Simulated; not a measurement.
# Er2H2Ge2Mn2, PBE +U: a self-consistent calculation at fixed positions

Program: an electronic-structure code (development build), plane waves with its own PAW datasets. The cell is a known structure type with other elements put in, at an estimated volume. It was generated, and needn't be a real material.

## Input

Lengths are in Å, energies in eV and positions fractional. Keys for the starting density, mixing and convergence are left out.

```yaml
crystal:
  lattice:
    - [4.00835374, 0.0, 0.0]
    - [0.0, 4.00835374, 0.0]
    - [0.0, 0.0, 7.67440952]
  atoms:
    - { symbol: Er, position: [0.25, 0.25, 0.6709], spin: 3.0 }
    - { symbol: Er, position: [0.75, 0.75, 0.3291], spin: 3.0 }
    - { symbol: H, position: [0.25, 0.75, 0.5] }
    - { symbol: H, position: [0.75, 0.25, 0.5] }
    - { symbol: Ge, position: [0.25, 0.25, 0.1643] }
    - { symbol: Ge, position: [0.75, 0.75, 0.8357] }
    - { symbol: Mn, position: [0.75, 0.25, 0.0], spin: 4.5 }
    - { symbol: Mn, position: [0.25, 0.75, 0.0], spin: 4.5 }
kpoints:
  mp_grid: { grid: [5, 5, 3], shift: [0.5, 0.5, 0.5] }
magnetization:
  spin_polarized: true
scf:
  occupations: { method: fermi_dirac }
  lower_state_search: full
hamiltonian:
  pseudopotentials: { kind: paw }
  xc: pbe
  hubbard:
    projectors: all-electron-ortho-atomic
    sites:
      - { species: Er, l: f, u_eff: 4.82 }
      - { species: Mn, l: d, u_eff: 2.82 }
basis:
  ecutwfc: 420
```

## Result

- Free energy: -40592.6102 eV per cell, -5074.0763 eV per atom (its zero depends on the PAW datasets)
- Energy extrapolated to zero smearing: -40592.5335 eV per cell
- Valence electrons: 104
- k-points at the start of the run: 38 (the crystal's symmetry wasn't imposed)
- Spin: collinear
- Total spin moment of the cell: about 0.0 μB

Electrons near each atom are the smooth valence density's integral over a sphere (radii in Å: Er 1.40, H 0.66, Ge 1.40, Mn 1.40). The spheres may overlap, only waves up to 11 Å⁻¹ are summed, and the values aren't ionic charges. The spin moments are the program's own, from other spheres that don't overlap.

| Atom | Electrons | Spin moment, μB |
|---|---|---|
| Er 1 | 19.78 | -2.78 |
| Er 2 | 19.78 | 2.78 |
| H 3 | 0.64 | 0.00 |
| H 4 | 0.64 | 0.00 |
| Ge 5 | 13.43 | 0.00 |
| Ge 6 | 13.43 | 0.00 |
| Mn 7 | 14.73 | 3.43 |
| Mn 8 | 14.73 | -3.43 |

Long-wave Fourier components of the smooth valence density, as its integral over the cell times exp(-iG·r), in electrons:

| h k l | d, Å | Re | Im |
|---|---|---|---|
| 0 0 1 | 7.674 | 20.3 | 0.00 |
| 0 0 2 | 3.837 | -3.29 | 0.00 |
| 0 1 1 | 3.553 | 9.64 | 0.00 |
| 0 1 -1 | 3.553 | -9.64 | 0.00 |
| 1 0 1 | 3.553 | 9.65 | 0.00 |
| 1 0 -1 | 3.553 | -9.65 | 0.00 |
| 1 1 0 | 2.834 | -25.0 | -0.01 |
| 1 -1 0 | 2.834 | 25.0 | -0.01 |
| 0 1 2 | 2.772 | -39.1 | -0.01 |
| 0 1 -2 | 2.772 | 39.1 | 0.01 |
| 1 0 2 | 2.772 | -39.1 | 0.00 |
| 1 0 -2 | 2.772 | 39.1 | 0.00 |
| 1 1 1 | 2.659 | 21.2 | 0.00 |
| 1 1 -1 | 2.659 | 21.2 | 0.00 |

This state isn't known to be the ground state. An open f shell has many self-consistent states, and a run often ends in a higher one.
